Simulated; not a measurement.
# Th2Te2, r2SCAN: a self-consistent calculation at fixed positions

Program: an electronic-structure code (development build), plane waves with its own PAW datasets. The cell is strained, with displaced atoms. It was generated, and needn't be a real material.

## Input

Lengths are in Å, energies in eV and positions fractional. Keys for the starting density, mixing and convergence are left out.

```yaml
crystal:
  lattice:
    - [7.500512, 0.006017, 0.012326]
    - [0.003008, 3.781737, 0.009041]
    - [0.006163, 0.009041, 3.772505]
  atoms:
    - { symbol: Th, position: [0.008915, 0.021498, 0.038421] }
    - { symbol: Th, position: [0.473157, 0.042642, 0.998446] }
    - { symbol: Te, position: [0.240896, 0.508286, 0.512115] }
    - { symbol: Te, position: [0.761393, 0.531651, 0.493384] }
kpoints:
  mp_grid: { grid: [3, 5, 5], shift: [0.5, 0.5, 0.0] }
magnetization:
  spin_polarized: false
scf:
  occupations: { method: gaussian, width: 0.1004 }
  lower_state_search: "off"
hamiltonian:
  pseudopotentials: { kind: paw }
  xc: r2scan
basis:
  ecutwfc: 500
```

## Result

- Free energy: -40483.0729 eV per cell, -10120.7682 eV per atom (its zero depends on the PAW datasets)
- Energy extrapolated to zero smearing: -40483.0708 eV per cell
- Valence electrons: 56
- k-points at the start of the run: 38
- Spin: not polarised

Electrons near each atom are the smooth valence density's integral over a sphere (radii in Å: Th 1.40, Te 1.40). The spheres may overlap, only waves up to 11 Å⁻¹ are summed, and the values aren't ionic charges.

| Atom | Electrons |
|---|---|
| Th 1 | 8.65 |
| Th 2 | 8.60 |
| Te 3 | 14.42 |
| Te 4 | 14.31 |

Long-wave Fourier components of the smooth valence density, as its integral over the cell times exp(-iG·r), in electrons:

| h k l | d, Å | Re | Im |
|---|---|---|---|
| 1 0 0 | 7.500 | 2.01 | -2.22 |
| 0 1 0 | 3.782 | -11.1 | 0.50 |
| 0 0 1 | 3.772 | -11.3 | -0.94 |
| 2 0 0 | 3.750 | -11.3 | 1.58 |
| 1 1 0 | 3.379 | -2.90 | -0.14 |
| 1 -1 0 | 3.375 | 0.68 | -1.70 |
| 1 0 1 | 3.375 | -0.21 | -2.31 |
| 1 0 -1 | 3.366 | -2.54 | 0.02 |
| 0 1 1 | 2.677 | 22.2 | -4.20 |
| 2 1 0 | 2.665 | 21.9 | -2.79 |
| 0 1 -1 | 2.664 | 22.1 | -2.27 |
| 2 0 1 | 2.664 | 22.0 | -0.55 |
| 2 -1 0 | 2.661 | 21.8 | 3.53 |
| 2 0 -1 | 2.655 | 21.8 | 1.30 |

This state isn't known to be the ground state.
